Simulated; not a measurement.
# La4Co8B8, a composed functional: a self-consistent calculation at fixed positions

Program: an electronic-structure code (development build), plane waves with its own PAW datasets. The cell is strained, with displaced atoms. It was generated, and needn't be a real material.

## Input

Lengths are in Å, energies in eV and positions fractional. Keys for the starting density, mixing and convergence are left out.

```yaml
crystal:
  lattice:
    - [-0.051974, 7.188793, -0.092318]
    - [7.143733, -0.051974, -0.012294]
    - [1.781623, 1.849407, -5.12651]
  atoms:
    - { symbol: La, position: [0.998428, 0.965767, 0.000196] }
    - { symbol: La, position: [0.04551, 0.497003, 0.98765] }
    - { symbol: La, position: [0.526088, 0.985683, 0.942226] }
    - { symbol: La, position: [0.478559, 0.501711, 0.04447] }
    - { symbol: Co, position: [0.361785, 0.130558, 0.499972] }
    - { symbol: Co, position: [0.397274, 0.668691, 0.468928] }
    - { symbol: Co, position: [0.900149, 0.124499, 0.479637] }
    - { symbol: Co, position: [0.876409, 0.623169, 0.508371] }
    - { symbol: Co, position: [0.141545, 0.35894, 0.525033] }
    - { symbol: Co, position: [0.127642, 0.872152, 0.518156] }
    - { symbol: Co, position: [0.626067, 0.35672, 0.507391] }
    - { symbol: Co, position: [0.638304, 0.876725, 0.495672] }
    - { symbol: B, position: [0.197755, 0.23771, 0.244535] }
    - { symbol: B, position: [0.194763, 0.680156, 0.238763] }
    - { symbol: B, position: [0.705299, 0.155455, 0.260058] }
    - { symbol: B, position: [0.688711, 0.720247, 0.266892] }
    - { symbol: B, position: [0.266107, 0.306061, 0.778032] }
    - { symbol: B, position: [0.3187, 0.798212, 0.773931] }
    - { symbol: B, position: [0.845334, 0.36246, 0.710981] }
    - { symbol: B, position: [0.825021, 0.797869, 0.738699] }
kpoints:
  mp_grid: { grid: [3, 3, 4], shift: [0.5, 0.5, 0.5] }
magnetization:
  spin_polarized: false
scf:
  occupations: { method: fermi_dirac }
  lower_state_search: "off"
hamiltonian:
  pseudopotentials: { kind: paw }
  xc:
    exchange: { pbe: { weight: 1.0, kappa: 0.832, mu: 0.2638 } }
    correlation: pbe
basis:
  ecutwfc: 420
```

## Result

- Free energy: -67582.5406 eV per cell, -3379.1270 eV per atom (its zero depends on the PAW datasets)
- Energy extrapolated to zero smearing: -67582.2862 eV per cell
- Valence electrons: 204
- k-points at the start of the run: 18
- Spin: not polarised

Electrons near each atom are the smooth valence density's integral over a sphere (radii in Å: La 1.40, Co 1.39, B 1.15). The spheres may overlap, only waves up to 11 Å⁻¹ are summed, and the values aren't ionic charges.

| Atom | Electrons |
|---|---|
| La 1 | 8.46 |
| La 2 | 8.55 |
| La 3 | 8.41 |
| La 4 | 8.45 |
| Co 5 | 16.98 |
| Co 6 | 17.06 |
| Co 7 | 17.00 |
| Co 8 | 17.29 |
| Co 9 | 17.46 |
| Co 10 | 16.94 |
| Co 11 | 16.67 |
| Co 12 | 17.38 |
| B 13 | 2.91 |
| B 14 | 2.74 |
| B 15 | 2.72 |
| B 16 | 2.93 |
| B 17 | 2.85 |
| B 18 | 2.83 |
| B 19 | 2.90 |
| B 20 | 2.84 |

Long-wave Fourier components of the smooth valence density, as its integral over the cell times exp(-iG·r), in electrons:

| h k l | d, Å | Re | Im |
|---|---|---|---|
| 0 1 0 | 6.734 | 4.22 | 3.25 |
| 1 0 0 | 6.724 | 2.07 | -4.17 |
| 1 -1 0 | 5.104 | 4.01 | 5.52 |
| 0 0 1 | 5.099 | -91.7 | 1.38 |
| 1 0 1 | 5.003 | 1.10 | 2.33 |
| 0 1 1 | 4.934 | -4.08 | 4.05 |
| 1 1 1 | 4.548 | 2.58 | 0.81 |
| 1 1 0 | 4.474 | -3.63 | -1.16 |
| 1 -1 1 | 3.636 | 3.87 | 0.14 |
| 1 -1 -1 | 3.579 | -9.31 | 6.89 |
| 0 1 -1 | 3.537 | -6.34 | 1.04 |
| 1 0 -1 | 3.509 | -2.00 | -5.96 |
| 2 0 1 | 3.417 | 17.7 | -2.06 |
| 0 2 1 | 3.375 | 16.0 | 3.61 |

This state isn't known to be the ground state.
